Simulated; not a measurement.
# BH2, a composed functional: a self-consistent calculation at fixed positions

Program: an electronic-structure code (development build), plane waves with its own PAW datasets. The system is an isolated atom, molecule or cluster in a periodic box.

## Input

Lengths are in Å, energies in eV and positions fractional. Keys for the starting density, mixing and convergence are left out.

```yaml
crystal:
  lattice:
    - [10.453844, 0.0, 0.0]
    - [0.0, 10.741167, 0.0]
    - [0.0, 0.0, 10.298798]
  atoms:
    - { symbol: B, position: [0.452959102, 0.495111933, 0.479424532], spin: 1.0 }
    - { symbol: H, position: [0.454783464, 0.556892384, 0.562051855] }
    - { symbol: H, position: [0.547040898, 0.443107616, 0.437948145] }
kpoints:
  mp_grid: { grid: [1, 1, 1], shift: [0.0, 0.0, 0.0] }
magnetization:
  spin_polarized: true
scf:
  occupations: { method: fermi_dirac }
hamiltonian:
  pseudopotentials: { kind: paw }
  xc:
    exchange: { pbe: { weight: 1.0, kappa: 0.663, mu: 0.2781 } }
    correlation: lyp
basis:
  ecutwfc: 420
```

## Result

- Free energy: -186.0344 eV per cell, -62.0115 eV per atom (its zero depends on the PAW datasets)
- Energy extrapolated to zero smearing: -186.0340 eV per cell
- Valence electrons: 5
- k-points at the start of the run: 1
- Spin: collinear
- Total spin moment of the cell: about 1.0 μB

Electrons near each atom are the smooth valence density's integral over a sphere (radii in Å: B 1.15, H 0.66). The spheres may overlap, only waves up to 11 Å⁻¹ are summed, and the values aren't ionic charges. The spin moments are the program's own, from other spheres that don't overlap.

| Atom | Electrons | Spin moment, μB |
|---|---|---|
| B 1 | 2.83 | 0.08 |
| H 2 | 0.89 | 0.01 |
| H 3 | 0.78 | 0.02 |

Long-wave Fourier components of the smooth valence density, as its integral over the cell times exp(-iG·r), in electrons:

| h k l | d, Å | Re | Im |
|---|---|---|---|
| 0 1 0 | 10.741 | -4.62 | -0.10 |
| 1 0 0 | 10.454 | -4.47 | -0.82 |
| 0 0 1 | 10.299 | -4.54 | -0.39 |
| 1 1 0 | 7.492 | 4.31 | 0.86 |
| 1 -1 0 | 7.492 | 3.97 | 0.68 |
| 0 1 1 | 7.434 | 3.88 | 0.44 |
| 0 1 -1 | 7.434 | 4.52 | -0.28 |
| 1 0 1 | 7.337 | 4.13 | 1.08 |
| 1 0 -1 | 7.337 | 3.99 | 0.42 |
| 1 1 1 | 6.058 | -3.69 | -1.06 |
| 1 1 -1 | 6.058 | -4.15 | -0.49 |
| 1 -1 1 | 6.058 | -3.97 | -0.95 |
| 1 -1 -1 | 6.058 | -3.26 | -0.31 |
| 0 2 0 | 5.371 | 3.66 | 0.15 |

This state isn't known to be the ground state.
